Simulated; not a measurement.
# K4Cr2F10, PBE +U: a self-consistent calculation at fixed positions

Program: an electronic-structure code (development build), plane waves with its own PAW datasets. The cell is a known structure type with other elements put in, at an estimated volume. It was generated, and needn't be a real material.

## Input

Lengths are in Å, energies in eV and positions fractional. Keys for the starting density, mixing and convergence are left out.

```yaml
crystal:
  lattice:
    - [11.86652947, 0.0, 0.0]
    - [0.0, 5.93326474, 0.0]
    - [0.0, 0.0, 3.6793206]
  atoms:
    - { symbol: K, position: [0.0, 0.5, 0.5] }
    - { symbol: K, position: [0.5, 0.5, 0.5] }
    - { symbol: K, position: [0.25, 0.0, 0.5] }
    - { symbol: K, position: [0.75, 0.0, 0.5] }
    - { symbol: Cr, position: [0.0, 0.0, 0.0], spin: 3.0 }
    - { symbol: Cr, position: [0.5, 0.0, 0.0], spin: -3.0 }
    - { symbol: F, position: [0.0, 0.0, 0.5] }
    - { symbol: F, position: [0.5, 0.0, 0.5] }
    - { symbol: F, position: [0.1095, 0.219, 0.0] }
    - { symbol: F, position: [0.6095, 0.219, 0.0] }
    - { symbol: F, position: [0.3905, 0.219, 0.0] }
    - { symbol: F, position: [0.8905, 0.219, 0.0] }
    - { symbol: F, position: [0.3905, 0.781, 0.0] }
    - { symbol: F, position: [0.8905, 0.781, 0.0] }
    - { symbol: F, position: [0.1095, 0.781, 0.0] }
    - { symbol: F, position: [0.6095, 0.781, 0.0] }
kpoints:
  mp_grid: { grid: [2, 3, 5], shift: [0.0, 0.0, 0.0] }
magnetization:
  spin_polarized: true
scf:
  occupations: { method: fermi_dirac }
hamiltonian:
  pseudopotentials: { kind: paw }
  xc: pbe
  hubbard:
    projectors: all-electron-ortho-atomic
    sites:
      - { species: Cr, l: d, u_eff: 6.25 }
      - { species: F, l: p, u_eff: 0.0 }
    v: [{ species: [Cr, F], l: [d, p], v: 1.37, r_cut: 2.205 }]
basis:
  ecutwfc: 420
```

## Result

- Free energy: -21001.9765 eV per cell, -1312.6235 eV per atom (its zero depends on the PAW datasets)
- Energy extrapolated to zero smearing: -21001.9765 eV per cell
- Valence electrons: 134
- k-points at the start of the run: 12
- Spin: collinear
- Total spin moment of the cell: about 0.0 μB

Electrons near each atom are the smooth valence density's integral over a sphere (radii in Å: K 1.40, Cr 1.40, F 0.96). The spheres may overlap, only waves up to 11 Å⁻¹ are summed, and the values aren't ionic charges. The spin moments are the program's own, from other spheres that don't overlap.

| Atom | Electrons | Spin moment, μB |
|---|---|---|
| K 1 | 7.83 | 0.00 |
| K 2 | 7.83 | 0.00 |
| K 3 | 7.83 | 0.00 |
| K 4 | 7.83 | 0.00 |
| Cr 5 | 15.23 | 2.29 |
| Cr 6 | 15.23 | -2.29 |
| F 7 | 6.85 | 0.03 |
| F 8 | 6.85 | -0.03 |
| F 9 | 6.76 | 0.02 |
| F 10 | 6.76 | -0.02 |
| F 11 | 6.76 | -0.02 |
| F 12 | 6.76 | 0.02 |
| F 13 | 6.76 | -0.02 |
| F 14 | 6.76 | 0.02 |
| F 15 | 6.76 | 0.02 |
| F 16 | 6.76 | -0.02 |

Long-wave Fourier components of the smooth valence density, as the integral over the cell of the density times exp(-iG·r), in electrons:

| h k l | d, Å | Re | Im |
|---|---|---|---|
| 0 1 0 | 5.933 | 47.9 | 0.00 |
| 2 0 0 | 5.933 | 47.9 | 0.00 |
| 2 1 0 | 4.196 | 10.4 | 0.00 |
| 2 -1 0 | 4.196 | 10.4 | 0.00 |
| 0 0 1 | 3.679 | 33.5 | 0.00 |
| 0 1 1 | 3.127 | 16.3 | 0.00 |
| 0 1 -1 | 3.127 | 16.3 | 0.00 |
| 2 0 1 | 3.127 | 16.3 | 0.00 |
| 2 0 -1 | 3.127 | 16.3 | 0.00 |
| 0 2 0 | 2.967 | 8.53 | 0.00 |
| 4 0 0 | 2.967 | 8.53 | 0.00 |
| 2 1 1 | 2.766 | 27.4 | 0.00 |
| 2 1 -1 | 2.766 | 27.4 | 0.00 |
| 2 -1 1 | 2.766 | 27.4 | 0.00 |

This state isn't known to be the ground state.
